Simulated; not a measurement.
# Ru2B2, PBE: a self-consistent calculation at fixed positions

Program: an electronic-structure code (development build), plane waves with its own PAW datasets. The cell is disordered. It was generated, and needn't be a real material.

## Input

Lengths are in Å, energies in eV and positions fractional. Keys for the starting density, mixing and convergence are left out.

```yaml
crystal:
  lattice:
    - [3.639412, 0.505214, -0.282665]
    - [0.594402, 3.155797, 0.403388]
    - [-0.102732, 0.363911, 3.350782]
  atoms:
    - { symbol: Ru, position: [0.416454, 0.636068, 0.605249] }
    - { symbol: Ru, position: [0.884069, 0.904659, 0.946697] }
    - { symbol: B, position: [0.961529, 0.422572, 0.490998] }
    - { symbol: B, position: [0.237534, 0.233352, 0.152748] }
kpoints:
  mp_grid: { grid: [5, 6, 6], shift: [0.0, 0.5, 0.0] }
magnetization:
  spin_polarized: false
scf:
  occupations: { method: fermi_dirac }
  lower_state_search: "off"
hamiltonian:
  pseudopotentials: { kind: paw }
  xc: pbe
basis:
  ecutwfc: 420
```

## Result

- Free energy: -12066.1774 eV per cell, -3016.5443 eV per atom (its zero depends on the PAW datasets)
- Energy extrapolated to zero smearing: -12066.1342 eV per cell
- Valence electrons: 38
- k-points at the start of the run: 90
- Spin: not polarised

Electrons near each atom are the smooth valence density's integral over a sphere (radii in Å: Ru 1.40, B 1.15). The spheres may overlap, only waves up to 11 Å⁻¹ are summed, and the values aren't ionic charges.

| Atom | Electrons |
|---|---|
| Ru 1 | 16.18 |
| Ru 2 | 16.17 |
| B 3 | 3.69 |
| B 4 | 3.49 |

Long-wave Fourier components of the smooth valence density, as its integral over the cell times exp(-iG·r), in electrons:

| h k l | d, Å | Re | Im |
|---|---|---|---|
| 1 0 0 | 3.457 | 0.50 | 0.50 |
| 0 0 1 | 3.238 | 0.91 | 8.34 |
| 0 1 0 | 2.971 | 0.53 | 10.6 |
| 1 1 0 | 2.757 | 8.49 | 4.71 |
| 1 0 -1 | 2.596 | 10.7 | 10.2 |
| 0 1 1 | 2.552 | 5.46 | -1.70 |
| 1 1 1 | 2.222 | -4.36 | 13.5 |
| 1 0 1 | 2.183 | 8.66 | 4.23 |
| 1 1 -1 | 1.995 | -2.03 | 2.75 |
| 1 -1 0 | 1.952 | 6.48 | 6.20 |
| 0 1 -1 | 1.947 | 11.5 | 0.38 |
| 1 -1 -1 | 1.918 | 8.33 | -5.64 |
| 2 1 0 | 1.775 | -6.91 | 3.23 |
| 2 0 0 | 1.728 | 2.64 | 8.15 |

This state isn't known to be the ground state.
